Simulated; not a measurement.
# O6Ba2YRu, PBE: a self-consistent calculation at fixed positions

Program: an electronic-structure code (development build), plane waves with its own PAW datasets. The cell is strained, with displaced atoms. It was generated, and needn't be a real material.

## Input

Lengths are in Å, energies in eV and positions fractional. Keys for the starting density, mixing and convergence are left out.

```yaml
crystal:
  lattice:
    - [0.143364, 4.27284, 4.222004]
    - [4.388319, 0.021295, 4.344072]
    - [4.383834, 4.390424, 0.02578]
  atoms:
    - { symbol: O, position: [0.740458, 0.26932, 0.252972] }
    - { symbol: O, position: [0.269848, 0.730523, 0.258046] }
    - { symbol: O, position: [0.273422, 0.736328, 0.729508] }
    - { symbol: O, position: [0.727383, 0.265369, 0.736935] }
    - { symbol: O, position: [0.274833, 0.261311, 0.738008] }
    - { symbol: O, position: [0.738982, 0.736, 0.2627] }
    - { symbol: Ba, position: [0.249431, 0.248084, 0.252528] }
    - { symbol: Ba, position: [0.753624, 0.740156, 0.755659] }
    - { symbol: "Y", position: [0.997904, 0.998581, 0.012416] }
    - { symbol: Ru, position: [0.496189, 0.508352, 0.49958] }
kpoints:
  mp_grid: { grid: [4, 4, 4], shift: [0.5, 0.5, 0.5] }
magnetization:
  spin_polarized: false
scf:
  occupations: { method: fermi_dirac }
  lower_state_search: "off"
hamiltonian:
  pseudopotentials: { kind: paw }
  xc: pbe
basis:
  ecutwfc: 420
```

## Result

- Free energy: -25040.0264 eV per cell, -2504.0026 eV per atom (its zero depends on the PAW datasets)
- Energy extrapolated to zero smearing: -25039.8945 eV per cell
- Valence electrons: 83
- k-points at the start of the run: 32
- Spin: not polarised

Electrons near each atom are the smooth valence density's integral over a sphere (radii in Å: O 0.95, Ba 1.40, Y 1.40, Ru 1.40). The spheres may overlap, only waves up to 11 Å⁻¹ are summed, and the values aren't ionic charges.

| Atom | Electrons |
|---|---|
| O 1 | 5.61 |
| O 2 | 5.63 |
| O 3 | 5.62 |
| O 4 | 5.60 |
| O 5 | 5.61 |
| O 6 | 5.63 |
| Ba 7 | 7.32 |
| Ba 8 | 7.33 |
| Y 9 | 9.06 |
| Ru 10 | 15.41 |

Long-wave Fourier components of the smooth valence density, as its integral over the cell times exp(-iG·r), in electrons:

| h k l | d, Å | Re | Im |
|---|---|---|---|
| 1 1 1 | 5.039 | -7.94 | -0.12 |
| 0 1 0 | 5.007 | -8.40 | 0.69 |
| 0 0 1 | 4.998 | -7.16 | -0.73 |
| 1 0 0 | 4.820 | -8.48 | -0.08 |
| 1 0 1 | 4.318 | 18.8 | -0.37 |
| 0 1 1 | 4.311 | 18.8 | -1.25 |
| 1 1 0 | 4.267 | 18.8 | -0.55 |
| 1 1 2 | 3.102 | 13.3 | -2.44 |
| 1 2 1 | 3.087 | 13.3 | 0.20 |
| 0 1 -1 | 3.071 | 13.1 | -0.34 |
| 1 -1 0 | 3.002 | 12.9 | 0.23 |
| 2 1 1 | 3.001 | 12.9 | -0.45 |
| 1 0 -1 | 2.981 | 12.6 | 1.97 |
| 1 2 2 | 2.641 | -3.21 | 0.15 |

This state isn't known to be the ground state.
